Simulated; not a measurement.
# AuEu3O6, r2SCAN: a self-consistent calculation at fixed positions

Program: an electronic-structure code (development build), plane waves with its own PAW datasets. The cell is strained, with displaced atoms. It was generated, and needn't be a real material.

## Input

Lengths are in Å, energies in eV and positions fractional. Keys for the starting density, mixing and convergence are left out.

```yaml
crystal:
  lattice:
    - [3.755451, 0.102372, -0.082969]
    - [0.064887, 5.624783, -0.060741]
    - [-1.765133, -0.249576, 7.007426]
  atoms:
    - { symbol: Au, position: [0.003217, 0.980904, 0.976809] }
    - { symbol: Eu, position: [0.401748, 0.464661, 0.240174] }
    - { symbol: Eu, position: [0.636988, 0.514666, 0.751393] }
    - { symbol: O, position: [0.139814, 0.306952, 0.887718] }
    - { symbol: O, position: [0.788752, 0.712531, 0.089298] }
    - { symbol: O, position: [0.475828, 0.780359, 0.462005] }
    - { symbol: O, position: [0.528928, 0.257907, 0.512576] }
    - { symbol: O, position: [0.104032, 0.795097, 0.79396] }
    - { symbol: O, position: [0.849914, 0.224628, 0.187775] }
    - { symbol: Eu, position: [0.992161, 0.98114, 0.507766] }
kpoints:
  mp_grid: { grid: [5, 3, 3], shift: [0.5, 0.5, 0.0] }
magnetization:
  spin_polarized: false
scf:
  occupations: { method: cold, width: 0.0129 }
hamiltonian:
  pseudopotentials: { kind: paw }
  xc: r2scan
basis:
  ecutwfc: 500
```

## Result

- Free energy: -42903.7152 eV per cell, -4290.3715 eV per atom (its zero depends on the PAW datasets)
- Energy extrapolated to zero smearing: -42903.7152 eV per cell
- Valence electrons: 106
- k-points at the start of the run: 23
- Spin: not polarised

Electrons near each atom are the smooth valence density's integral over a sphere (radii in Å: Au 1.40, Eu 1.40, O 0.95). The spheres may overlap, only waves up to 11 Å⁻¹ are summed, and the values aren't ionic charges.

| Atom | Electrons |
|---|---|
| Au 1 | 18.41 |
| Eu 2 | 14.72 |
| Eu 3 | 14.81 |
| O 4 | 5.66 |
| O 5 | 5.62 |
| O 6 | 5.75 |
| O 7 | 5.75 |
| O 8 | 5.91 |
| O 9 | 5.66 |
| Eu 10 | 14.80 |

Long-wave Fourier components of the smooth valence density, as its integral over the cell times exp(-iG·r), in electrons:

| h k l | d, Å | Re | Im |
|---|---|---|---|
| 0 0 1 | 6.964 | 4.87 | 3.14 |
| 0 1 0 | 5.617 | 2.54 | 1.70 |
| 0 1 -1 | 4.457 | 5.15 | -1.96 |
| 0 1 1 | 4.291 | -7.52 | 2.55 |
| 1 0 -1 | 3.630 | 20.4 | -6.95 |
| 1 0 0 | 3.621 | 9.24 | 4.50 |
| 0 0 2 | 3.482 | 6.21 | 2.53 |
| 1 1 -1 | 3.117 | -13.3 | -2.13 |
| 1 1 0 | 3.082 | 33.4 | 1.12 |
| 0 1 -2 | 3.012 | 38.3 | 0.51 |
| 1 -1 0 | 3.006 | 35.9 | -4.60 |
| 1 -1 -1 | 2.985 | -7.57 | -0.42 |
| 1 0 -2 | 2.927 | 10.4 | -3.88 |
| 1 0 1 | 2.912 | 12.7 | 7.11 |

This state isn't known to be the ground state.
